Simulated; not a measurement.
# TeCe2O2, PBE with spin-orbit coupling: a self-consistent calculation at fixed positions

Program: an electronic-structure code (development build), plane waves with its own PAW datasets. The cell is strained, with displaced atoms. It was generated, and needn't be a real material.

## Input

Lengths are in Å, energies in eV and positions fractional. Keys for the starting density, mixing and convergence are left out.

```yaml
crystal:
  lattice:
    - [-0.018857, 4.179978, -0.026387]
    - [4.21336, -0.018857, 0.085818]
    - [1.961225, 2.122385, -6.577362]
  atoms:
    - { symbol: Te, position: [0.035256, 0.011819, 0.983822] }
    - { symbol: Ce, position: [0.378433, 0.322627, 0.30442], spin: 1, spin_axis: [0.27299, 0.29542, -0.91553] }
    - { symbol: Ce, position: [0.647299, 0.657099, 0.675257], spin: 1, spin_axis: [0.27299, 0.29542, -0.91553] }
    - { symbol: O, position: [0.271752, 0.757606, 0.485481] }
    - { symbol: O, position: [0.71111, 0.222985, 0.507648] }
kpoints:
  mp_grid: { grid: [5, 5, 3], shift: [0.0, 0.5, 0.0] }
magnetization:
  noncollinear: true
  spin_orbit: true
scf:
  occupations: { method: fermi_dirac }
hamiltonian:
  pseudopotentials: { kind: paw_fr }
  xc: pbe
basis:
  ecutwfc: 420
```

## Result

- Free energy: -21289.5738 eV per cell, -4257.9148 eV per atom (its zero depends on the PAW datasets)
- Energy extrapolated to zero smearing: -21289.4043 eV per cell
- Valence electrons: 52
- k-points at the start of the run: 75
- Spin: spinor wavefunctions
- Total spin moment of the cell: about (-0.1, 0.1, -1.7) μB

Electrons near each atom are the smooth valence density's integral over a sphere (radii in Å: Te 1.40, Ce 1.40, O 0.95). The spheres may overlap, only waves up to 11 Å⁻¹ are summed, and the values aren't ionic charges. The spin moments are the program's own, under a smooth weight round each atom that overlaps its neighbours', so an atom can show some of a neighbour's spin and they needn't add up to the total.

| Atom | Electrons | Spin moment (x, y, z), μB |
|---|---|---|
| Te 1 | 14.15 | 0.00, 0.00, 0.01 |
| Ce 2 | 9.31 | -0.04, 0.07, -0.75 |
| Ce 3 | 9.31 | -0.03, 0.06, -0.71 |
| O 4 | 5.65 | 0.00, 0.00, 0.00 |
| O 5 | 5.67 | 0.00, 0.00, 0.00 |

Long-wave Fourier components of the smooth valence density, as the integral over the cell of the density times exp(-iG·r), in electrons:

| h k l | d, Å | Re | Im |
|---|---|---|---|
| 0 0 1 | 6.603 | -4.83 | 0.72 |
| 0 1 0 | 4.060 | 6.16 | -1.24 |
| 1 0 1 | 3.999 | 7.17 | -1.21 |
| 1 0 0 | 3.971 | 0.54 | -1.96 |
| 0 1 1 | 3.965 | 3.28 | -0.75 |
| 0 0 2 | 3.301 | 12.2 | 1.53 |
| 0 1 -1 | 3.107 | 17.6 | -1.77 |
| 1 0 2 | 3.050 | 18.6 | 0.22 |
| 1 0 -1 | 3.012 | 20.1 | -4.20 |
| 0 1 2 | 2.982 | 17.7 | 2.86 |
| 1 -1 0 | 2.979 | 9.05 | -2.60 |
| 1 1 1 | 2.954 | 9.36 | -2.56 |
| 1 -1 1 | 2.755 | 12.7 | 0.10 |
| 1 1 0 | 2.716 | 13.7 | -1.49 |

This state isn't known to be the ground state. An open f shell has many self-consistent states, and a run often ends in a higher one.
